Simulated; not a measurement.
# Pt4Sr2Cd8, r2SCAN: a self-consistent calculation at fixed positions

Program: an electronic-structure code (development build), plane waves with its own PAW datasets. The cell is a known structure type with other elements put in, at an estimated volume, with no exact symmetry. It was generated, and needn't be a real material.

## Input

Lengths are in Å, energies in eV and positions fractional. Keys for the starting density, mixing and convergence are left out.

```yaml
crystal:
  lattice:
    - [8.14016832, -0.07635608, 0.00683869]
    - [-0.07635608, 8.18299383, -0.03597196]
    - [0.00372155, -0.01957675, 4.37427786]
  atoms:
    - { symbol: Pt, position: [0.271347, 0.289674, 0.941721] }
    - { symbol: Pt, position: [0.239985, 0.773581, 0.476621] }
    - { symbol: Pt, position: [0.711615, 0.754779, 0.027171] }
    - { symbol: Pt, position: [0.783, 0.21441, 0.504911] }
    - { symbol: Sr, position: [0.01424, 0.996128, 0.046631] }
    - { symbol: Sr, position: [0.509371, 0.482772, 0.486468] }
    - { symbol: Cd, position: [0.848859, 0.374691, 0.014261] }
    - { symbol: Cd, position: [0.090301, 0.36074, 0.529635] }
    - { symbol: Cd, position: [0.144059, 0.583473, 0.97578] }
    - { symbol: Cd, position: [0.904873, 0.639735, 0.533446] }
    - { symbol: Cd, position: [0.350197, 0.110015, 0.518817] }
    - { symbol: Cd, position: [0.601251, 0.149376, 0.003023] }
    - { symbol: Cd, position: [0.666966, 0.931068, 0.570023] }
    - { symbol: Cd, position: [0.397261, 0.847994, 0.995982] }
kpoints:
  mp_grid: { grid: [3, 3, 4], shift: [0.5, 0.0, 0.5] }
magnetization:
  spin_polarized: false
scf:
  occupations: { method: fermi_dirac }
  lower_state_search: "off"
hamiltonian:
  pseudopotentials: { kind: paw }
  xc: r2scan
basis:
  ecutwfc: 500
```

## Result

- Free energy: -123407.6105 eV per cell, -8814.8293 eV per atom (its zero depends on the PAW datasets)
- Energy extrapolated to zero smearing: -123407.5191 eV per cell
- Valence electrons: 252
- k-points at the start of the run: 18
- Spin: not polarised

Electrons near each atom are the smooth valence density's integral over a sphere (radii in Å: Pt 1.40, Sr 1.40, Cd 1.40). The spheres may overlap, only waves up to 11 Å⁻¹ are summed, and the values aren't ionic charges.

| Atom | Electrons |
|---|---|
| Pt 1 | 17.24 |
| Pt 2 | 17.09 |
| Pt 3 | 17.06 |
| Pt 4 | 17.25 |
| Sr 5 | 8.03 |
| Sr 6 | 8.02 |
| Cd 7 | 18.98 |
| Cd 8 | 19.09 |
| Cd 9 | 18.96 |
| Cd 10 | 18.83 |
| Cd 11 | 18.96 |
| Cd 12 | 18.98 |
| Cd 13 | 19.09 |
| Cd 14 | 18.99 |

Long-wave Fourier components of the smooth valence density, as its integral over the cell times exp(-iG·r), in electrons:

| h k l | d, Å | Re | Im |
|---|---|---|---|
| 0 1 0 | 8.182 | 2.54 | -7.74 |
| 1 0 0 | 8.139 | 1.60 | 1.01 |
| 1 -1 0 | 5.825 | -55.9 | 10.9 |
| 1 1 0 | 5.717 | -47.6 | 6.83 |
| 0 0 1 | 4.374 | 0.81 | 15.0 |
| 0 2 0 | 4.091 | -33.7 | 5.58 |
| 2 0 0 | 4.069 | -39.4 | 0.72 |
| 0 1 -1 | 3.872 | -11.7 | 2.82 |
| 1 0 1 | 3.856 | -9.13 | -0.04 |
| 1 0 -1 | 3.850 | -15.7 | 0.07 |
| 0 1 1 | 3.843 | -2.55 | 2.47 |
| 1 -2 0 | 3.683 | -0.67 | -1.41 |
| 2 -1 0 | 3.671 | -11.5 | 1.43 |
| 1 2 0 | 3.628 | 6.11 | 1.20 |

This state isn't known to be the ground state.
